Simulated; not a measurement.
# Sr2Cr2O4, LDA +U with spin-orbit coupling: a self-consistent calculation at fixed positions

Program: an electronic-structure code (development build), plane waves with its own PAW datasets. The cell is a known structure type with other elements put in, at an estimated volume. It was generated, and needn't be a real material.

## Input

Lengths are in Å, energies in eV and positions fractional. Keys for the starting density, mixing and convergence are left out.

```yaml
crystal:
  lattice:
    - [3.60480456, 0.0, 0.0]
    - [1.80240178, -8.23538133, 0.0]
    - [0.0, 0.0, -3.94102428]
  atoms:
    - { symbol: Sr, position: [0.331, 0.338, 0.75] }
    - { symbol: Sr, position: [0.669, 0.662, 0.25] }
    - { symbol: Cr, position: [0.061, 0.878, 0.75], spin: 3, spin_axis: [0.9494, 0.06789, -0.30663] }
    - { symbol: Cr, position: [0.939, 0.122, 0.25], spin: 3, spin_axis: [0.9494, 0.06789, -0.30663] }
    - { symbol: O, position: [0.945, 0.11, 0.75] }
    - { symbol: O, position: [0.055, 0.89, 0.25] }
    - { symbol: O, position: [0.181, 0.638, 0.75] }
    - { symbol: O, position: [0.819, 0.362, 0.25] }
kpoints:
  mp_grid: { grid: [5, 3, 5], shift: [0.0, 0.0, 0.5] }
magnetization:
  noncollinear: true
  spin_orbit: true
scf:
  occupations: { method: fermi_dirac }
hamiltonian:
  pseudopotentials: { kind: paw_fr }
  xc: lda
  hubbard:
    projectors: all-electron-ortho-atomic
    sites: [{ species: Cr, l: d, u_eff: 3.95 }]
basis:
  ecutwfc: 420
```

## Result

- Free energy: -15760.0460 eV per cell, -1970.0058 eV per atom (its zero depends on the PAW datasets)
- Energy extrapolated to zero smearing: -15760.0459 eV per cell
- Valence electrons: 72
- k-points at the start of the run: 75 (the crystal's symmetry wasn't imposed)
- Spin: spinor wavefunctions
- Total spin moment of the cell: about (0.0, 0.0, 0.0) μB

Electrons near each atom are the smooth valence density's integral over a sphere (radii in Å: Sr 1.40, Cr 1.40, O 0.95). The spheres may overlap, only waves up to 11 Å⁻¹ are summed, and the values aren't ionic charges. The spin moments are the program's own, under a smooth weight round each atom that overlaps its neighbours', so an atom can show some of a neighbour's spin and they needn't add up to the total.

| Atom | Electrons | Spin moment (x, y, z), μB |
|---|---|---|
| Sr 1 | 8.13 | 0.03, 0.00, 0.00 |
| Sr 2 | 8.13 | -0.03, 0.00, 0.00 |
| Cr 3 | 13.95 | -3.17, 0.05, 0.01 |
| Cr 4 | 13.95 | 3.17, -0.04, -0.01 |
| O 5 | 5.77 | 0.13, 0.00, 0.00 |
| O 6 | 5.77 | -0.13, 0.00, 0.00 |
| O 7 | 5.63 | -0.16, 0.00, 0.00 |
| O 8 | 5.63 | 0.16, 0.00, 0.00 |

Eigenvalues of the Hubbard occupation matrices (spin and orbital together):

- Cr 3 3d: 0.04 0.06 0.08 0.10 0.21 0.30 0.90 0.98 0.99 0.99
- Cr 4 3d: 0.04 0.06 0.08 0.10 0.21 0.30 0.90 0.98 0.99 0.99

Long-wave Fourier components of the smooth valence density, as its integral over the cell times exp(-iG·r), in electrons:

| h k l | d, Å | Re | Im |
|---|---|---|---|
| 0 1 0 | 8.235 | 11.0 | 0.00 |
| 0 2 0 | 4.118 | -4.62 | 0.00 |
| 0 1 1 | 3.555 | -6.03 | 0.00 |
| 0 1 -1 | 3.555 | 6.03 | 0.00 |
| 1 0 0 | 3.522 | 27.1 | 0.00 |
| 1 1 0 | 3.522 | 27.1 | 0.00 |
| 1 -1 0 | 3.013 | 12.8 | 0.00 |
| 1 2 0 | 3.013 | 12.8 | 0.00 |
| 0 2 1 | 2.847 | -8.58 | 0.00 |
| 0 2 -1 | 2.847 | 8.58 | 0.00 |
| 0 3 0 | 2.745 | -0.19 | 0.00 |
| 1 0 1 | 2.626 | 17.9 | 0.00 |
| 1 0 -1 | 2.626 | -17.9 | 0.00 |
| 1 1 1 | 2.626 | -17.9 | 0.00 |

This state isn't known to be the ground state.
